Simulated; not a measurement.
# La2Si2Sm2, r2SCAN: a self-consistent calculation at fixed positions

Program: an electronic-structure code (development build), plane waves with its own PAW datasets. The cell is a known structure type with other elements put in, at an estimated volume. It was generated, and needn't be a real material.

## Input

Lengths are in Å, energies in eV and positions fractional. Keys for the starting density, mixing and convergence are left out.

```yaml
crystal:
  lattice:
    - [0.0, 4.566721, 0.0]
    - [4.566721, 0.0, 0.0]
    - [2.283361, 2.283361, -8.349963]
  atoms:
    - { symbol: La, position: [0.5, 0.0, 0.0] }
    - { symbol: La, position: [0.0, 0.5, 0.0] }
    - { symbol: Si, position: [0.12, 0.12, 0.76] }
    - { symbol: Si, position: [0.88, 0.88, 0.24] }
    - { symbol: Sm, position: [0.3249, 0.3249, 0.3502] }
    - { symbol: Sm, position: [0.6751, 0.6751, 0.6498] }
kpoints:
  mp_grid: { grid: [4, 4, 2], shift: [0.5, 0.5, 0.5] }
magnetization:
  spin_polarized: false
scf:
  occupations: { method: fermi_dirac }
  lower_state_search: standard
hamiltonian:
  pseudopotentials: { kind: paw }
  xc: r2scan
basis:
  ecutwfc: 500
```

## Result

- Free energy: -30316.2838 eV per cell, -5052.7140 eV per atom (its zero depends on the PAW datasets)
- Energy extrapolated to zero smearing: -30316.0886 eV per cell
- Valence electrons: 62
- k-points at the start of the run: 10
- Spin: not polarised

Electrons near each atom are the smooth valence density's integral over a sphere (radii in Å: La 1.40, Si 1.40, Sm 1.40). The spheres may overlap, only waves up to 11 Å⁻¹ are summed, and the values aren't ionic charges.

| Atom | Electrons |
|---|---|
| La 1 | 8.42 |
| La 2 | 8.42 |
| Si 3 | 3.27 |
| Si 4 | 3.27 |
| Sm 5 | 13.60 |
| Sm 6 | 13.60 |

Long-wave Fourier components of the smooth valence density, as its integral over the cell times exp(-iG·r), in electrons:

| h k l | d, Å | Re | Im |
|---|---|---|---|
| 0 0 1 | 8.350 | 2.41 | 0.00 |
| 0 1 0 | 4.405 | -7.03 | 0.00 |
| 0 1 1 | 4.405 | -7.01 | 0.00 |
| 1 0 0 | 4.405 | -7.03 | 0.00 |
| 1 0 1 | 4.405 | -7.01 | 0.00 |
| 0 0 2 | 4.175 | 1.09 | 0.00 |
| 0 1 2 | 3.531 | 17.5 | 0.00 |
| 0 1 -1 | 3.531 | 17.5 | 0.00 |
| 1 0 2 | 3.531 | 17.5 | 0.00 |
| 1 0 -1 | 3.531 | 17.5 | 0.00 |
| 1 1 1 | 3.229 | 12.4 | 0.00 |
| 1 -1 0 | 3.229 | 12.4 | 0.00 |
| 1 1 0 | 3.012 | -18.0 | 0.00 |
| 1 1 2 | 3.012 | -18.1 | 0.00 |

This state isn't known to be the ground state.
